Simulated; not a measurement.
# Rh6As4Ca, r2SCAN: a self-consistent calculation at fixed positions

Program: an electronic-structure code (development build), plane waves with its own PAW datasets. The cell is a crystal's, with a point defect. It was generated, and needn't be a real material.

## Input

Lengths are in Å, energies in eV and positions fractional. Keys for the starting density, mixing and convergence are left out.

```yaml
crystal:
  lattice:
    - [7.538185, -0.019169, 0.123989]
    - [-3.785693, 6.426655, -0.159469]
    - [0.064655, -0.058692, 3.781172]
  atoms:
    - { symbol: Rh, position: [0.544321, 0.443891, 0.940573] }
    - { symbol: As, position: [0.928275, 0.447744, 0.016686] }
    - { symbol: Rh, position: [0.534858, 0.046083, 0.982537] }
    - { symbol: Ca, position: [0.995496, 0.019719, 0.987442] }
    - { symbol: As, position: [0.822085, 0.166196, 0.457885] }
    - { symbol: Rh, position: [0.399708, 0.189763, 0.498388] }
    - { symbol: As, position: [0.804829, 0.647642, 0.521529] }
    - { symbol: As, position: [0.356914, 0.656257, 0.954392] }
    - { symbol: Rh, position: [0.161216, 0.787527, 0.475927] }
    - { symbol: Rh, position: [0.588763, 0.809638, 0.517154] }
    - { symbol: Rh, position: [0.201086, 0.405976, 0.522218] }
kpoints:
  mp_grid: { grid: [3, 3, 5], shift: [0.0, 0.5, 0.5] }
magnetization:
  spin_polarized: false
scf:
  occupations: { method: fermi_dirac }
  lower_state_search: "off"
hamiltonian:
  pseudopotentials: { kind: paw }
  xc: r2scan
basis:
  ecutwfc: 500
```

## Result

- Free energy: -59772.5870 eV per cell, -5433.8715 eV per atom (its zero depends on the PAW datasets)
- Energy extrapolated to zero smearing: -59772.4429 eV per cell
- Valence electrons: 172
- k-points at the start of the run: 23
- Spin: not polarised

Electrons near each atom are the smooth valence density's integral over a sphere (radii in Å: Rh 1.40, As 1.40, Ca 1.40). The spheres may overlap, only waves up to 11 Å⁻¹ are summed, and the values aren't ionic charges.

| Atom | Electrons |
|---|---|
| Rh 1 | 16.42 |
| As 2 | 13.99 |
| Rh 3 | 16.34 |
| Ca 4 | 8.55 |
| As 5 | 14.49 |
| Rh 6 | 16.41 |
| As 7 | 14.41 |
| As 8 | 14.66 |
| Rh 9 | 16.25 |
| Rh 10 | 16.65 |
| Rh 11 | 16.44 |

Long-wave Fourier components of the smooth valence density, as its integral over the cell times exp(-iG·r), in electrons:

| h k l | d, Å | Re | Im |
|---|---|---|---|
| 1 -1 0 | 6.510 | -12.0 | 6.34 |
| 1 0 0 | 6.485 | -19.4 | -0.50 |
| 0 1 0 | 6.415 | -10.7 | 1.69 |
| 0 0 1 | 3.778 | -19.3 | 8.24 |
| 2 -1 0 | 3.768 | -5.83 | 1.83 |
| 1 -2 0 | 3.726 | -8.65 | 1.54 |
| 1 1 0 | 3.712 | -6.73 | 5.93 |
| 1 -1 1 | 3.333 | -11.9 | 6.53 |
| 0 1 -1 | 3.300 | -6.02 | -0.36 |
| 1 0 1 | 3.284 | -9.03 | -5.45 |
| 2 -2 0 | 3.255 | -16.7 | -14.3 |
| 1 0 -1 | 3.246 | -12.7 | 14.0 |
| 2 0 0 | 3.243 | 9.55 | 6.56 |
| 0 1 1 | 3.213 | -12.3 | -13.1 |

This state isn't known to be the ground state.
